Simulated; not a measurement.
# GdBrBi2O4, a composed functional: a self-consistent calculation at fixed positions

Program: an electronic-structure code (development build), plane waves with its own PAW datasets. The cell is a known structure type with other elements put in, then strained and with its atoms displaced. It was generated, and needn't be a real material.

## Input

Lengths are in Å, energies in eV and positions fractional. Keys for the starting density, mixing and convergence are left out.

```yaml
crystal:
  lattice:
    - [3.840818, 0.003664, -0.098301]
    - [0.003664, 3.740719, -0.054401]
    - [-0.232124, -0.128459, 8.990339]
  atoms:
    - { symbol: Gd, position: [0.928451, 0.960116, 0.982883] }
    - { symbol: Br, position: [0.954133, 0.010896, 0.497968] }
    - { symbol: Bi, position: [0.469132, 0.509219, 0.735546] }
    - { symbol: Bi, position: [0.483161, 0.502134, 0.268198] }
    - { symbol: O, position: [0.47893, 0.038674, 0.852908] }
    - { symbol: O, position: [0.006305, 0.508425, 0.843899] }
    - { symbol: O, position: [0.526258, 0.968964, 0.15414] }
    - { symbol: O, position: [0.992693, 0.523483, 0.15632] }
kpoints:
  mp_grid: { grid: [5, 5, 2], shift: [0.0, 0.5, 0.0] }
magnetization:
  spin_polarized: false
scf:
  occupations: { method: gaussian, width: 0.1109 }
  lower_state_search: standard
hamiltonian:
  pseudopotentials: { kind: paw }
  xc: { exchange: r2scan, correlation: pbe }
basis:
  ecutwfc: 500
```

## Result

- Free energy: -39227.1341 eV per cell, -4903.3918 eV per atom (its zero depends on the PAW datasets)
- Energy extrapolated to zero smearing: -39227.1054 eV per cell
- Valence electrons: 79
- k-points at the start of the run: 26
- Spin: not polarised

Electrons near each atom are the smooth valence density's integral over a sphere (radii in Å: Gd 1.40, Br 1.40, Bi 1.40, O 0.95). The spheres may overlap, only waves up to 11 Å⁻¹ are summed, and the values aren't ionic charges.

| Atom | Electrons |
|---|---|
| Gd 1 | 16.14 |
| Br 2 | 6.15 |
| Bi 3 | 12.91 |
| Bi 4 | 12.90 |
| O 5 | 5.89 |
| O 6 | 5.87 |
| O 7 | 5.82 |
| O 8 | 5.79 |

Long-wave Fourier components of the smooth valence density, as its integral over the cell times exp(-iG·r), in electrons:

| h k l | d, Å | Re | Im |
|---|---|---|---|
| 0 0 1 | 8.979 | 20.7 | 1.50 |
| 0 0 2 | 4.489 | -10.4 | 3.60 |
| 1 0 0 | 3.837 | -3.69 | 3.95 |
| 0 1 0 | 3.740 | -3.16 | 4.24 |
| 1 0 -1 | 3.596 | 7.10 | 3.11 |
| 0 1 -1 | 3.488 | 8.50 | 2.48 |
| 1 0 1 | 3.465 | 10.6 | 5.67 |
| 0 1 1 | 3.417 | 11.2 | 4.40 |
| 1 0 -2 | 2.994 | 26.0 | 5.84 |
| 0 0 3 | 2.993 | -5.70 | 3.63 |
| 0 1 -2 | 2.915 | 26.2 | -0.45 |
| 1 0 2 | 2.845 | 25.6 | 8.47 |
| 0 1 2 | 2.833 | 28.9 | 3.17 |
| 1 1 0 | 2.679 | 6.38 | 9.35 |

This state isn't known to be the ground state.
